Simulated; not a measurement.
# CuI, ωPBEh: a self-consistent calculation at fixed positions

Program: an electronic-structure code (development build), plane waves with its own PAW datasets. The cell matches entry 1541523 of the Crystallography Open Database, at 1.006 times its volume per atom.

## Input

Lengths are in Å, energies in eV and positions fractional. Keys for the starting density, mixing and convergence are left out.

```yaml
crystal:
  lattice:
    - [0.0, 3.02165472, 3.02165472]
    - [3.02165472, 0.0, 3.02165472]
    - [3.02165472, 3.02165472, 0.0]
  atoms:
    - { symbol: Cu, position: [0.25, 0.25, 0.25], spin: 1.0 }
    - { symbol: I, position: [0.0, 0.0, 0.0], spin: 0.0 }
kpoints:
  mp_grid: { grid: [3, 3, 3], shift: [0, 0, 0] }
magnetization:
  spin_polarized: true
scf:
  occupations: { method: cold, width: 0.0117 }
hamiltonian:
  pseudopotentials: { kind: paw }
  xc: wpbeh
basis:
  ecutwfc: 420
```

## Result

The hybrid ran on the mesh above. Its free energy and density were then corrected to a 5×5×5 mesh, by adding the change that a PBE run showed between the two meshes.

- Free energy: -14139.1012 eV per cell, -7069.5506 eV per atom (its zero depends on the PAW datasets)
- Valence electrons: 36
- k-points at the start of the run: 4
- Spin: collinear, with every site's spin moment under 0.01 μB

Electrons near each atom are the smooth valence density's integral over a sphere (radii in Å: Cu 1.40, I 1.40). The spheres may overlap, only waves up to 11 Å⁻¹ are summed, and the values aren't ionic charges.

| Atom | Electrons |
|---|---|
| Cu 1 | 18.49 |
| I 2 | 15.22 |

Long-wave Fourier components of the smooth valence density, as its integral over the cell times exp(-iG·r), in electrons:

| h k l | d, Å | Re | Im |
|---|---|---|---|
| 0 0 1 | 3.489 | 11.3 | -15.5 |
| 0 1 0 | 3.489 | 11.3 | -15.5 |
| 1 0 0 | 3.489 | 11.3 | -15.5 |
| 1 1 1 | 3.489 | 11.3 | 15.5 |
| 0 1 1 | 3.022 | -4.52 | 0.00 |
| 1 0 1 | 3.022 | -4.52 | 0.00 |
| 1 1 0 | 3.022 | -4.52 | 0.00 |
| 0 1 -1 | 2.137 | 19.1 | 0.00 |
| 1 0 -1 | 2.137 | 19.1 | 0.00 |
| 1 1 2 | 2.137 | 19.1 | 0.00 |
| 1 2 1 | 2.137 | 19.1 | 0.00 |
| 1 -1 0 | 2.137 | 19.1 | 0.00 |
| 2 1 1 | 2.137 | 19.1 | 0.00 |
| 0 1 2 | 1.822 | 5.67 | 10.6 |

This state isn't known to be the ground state.
